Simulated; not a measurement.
# Ge4Tl2Fe4, PBE: a self-consistent calculation at fixed positions

Program: an electronic-structure code (development build), plane waves with its own PAW datasets. The cell is disordered. It was generated, and needn't be a real material.

## Input

Lengths are in Å, energies in eV and positions fractional. Keys for the starting density, mixing and convergence are left out.

```yaml
crystal:
  lattice:
    - [5.206955, -0.774749, -0.153919]
    - [0.756529, 5.738434, -0.12201]
    - [-0.022853, -0.691173, 5.471448]
  atoms:
    - { symbol: Ge, position: [0.876834, 0.796714, 0.457482] }
    - { symbol: Ge, position: [0.041112, 0.575598, 0.042742] }
    - { symbol: Tl, position: [0.517492, 0.686251, 0.113828] }
    - { symbol: Tl, position: [0.820208, 0.139804, 0.800178] }
    - { symbol: Fe, position: [0.347525, 0.981093, 0.84099] }
    - { symbol: Fe, position: [0.411359, 0.146315, 0.460166] }
    - { symbol: Fe, position: [0.748019, 0.336666, 0.254405] }
    - { symbol: Fe, position: [0.07267, 0.451647, 0.593868] }
    - { symbol: Ge, position: [0.053364, 0.017168, 0.176341] }
    - { symbol: Ge, position: [0.503937, 0.606715, 0.569859] }
kpoints:
  mp_grid: { grid: [4, 3, 4], shift: [0.5, 0.0, 0.0] }
magnetization:
  spin_polarized: false
scf:
  occupations: { method: fermi_dirac }
  lower_state_search: "off"
hamiltonian:
  pseudopotentials: { kind: paw }
  xc: pbe
basis:
  ecutwfc: 420
```

## Result

- Free energy: -57981.2229 eV per cell, -5798.1223 eV per atom (its zero depends on the PAW datasets)
- Energy extrapolated to zero smearing: -57980.9709 eV per cell
- Valence electrons: 146
- k-points at the start of the run: 24
- Spin: not polarised

Electrons near each atom are the smooth valence density's integral over a sphere (radii in Å: Ge 1.40, Tl 1.40, Fe 1.40). The spheres may overlap, only waves up to 11 Å⁻¹ are summed, and the values aren't ionic charges.

| Atom | Electrons |
|---|---|
| Ge 1 | 13.33 |
| Ge 2 | 13.13 |
| Tl 3 | 11.64 |
| Tl 4 | 11.63 |
| Fe 5 | 15.61 |
| Fe 6 | 15.57 |
| Fe 7 | 15.89 |
| Fe 8 | 15.73 |
| Ge 9 | 13.34 |
| Ge 10 | 13.13 |

Long-wave Fourier components of the smooth valence density, as its integral over the cell times exp(-iG·r), in electrons:

| h k l | d, Å | Re | Im |
|---|---|---|---|
| 0 1 0 | 5.727 | -0.34 | -1.06 |
| 0 0 1 | 5.455 | -12.9 | -6.99 |
| 1 0 0 | 5.265 | 6.26 | 0.93 |
| 0 1 -1 | 4.274 | 10.2 | 1.72 |
| 1 -1 0 | 3.912 | -11.4 | -8.52 |
| 1 1 0 | 3.841 | -3.91 | -12.2 |
| 1 0 -1 | 3.821 | -5.72 | 3.09 |
| 1 0 1 | 3.756 | 23.0 | -10.0 |
| 0 1 1 | 3.690 | 7.74 | 10.4 |
| 1 -1 1 | 3.318 | -30.3 | -8.58 |
| 1 1 -1 | 3.318 | 16.4 | 0.82 |
| 1 -1 -1 | 3.056 | -0.01 | 14.0 |
| 1 1 1 | 2.989 | 14.2 | -28.0 |
| 0 2 0 | 2.863 | 15.1 | -16.5 |

This state isn't known to be the ground state.
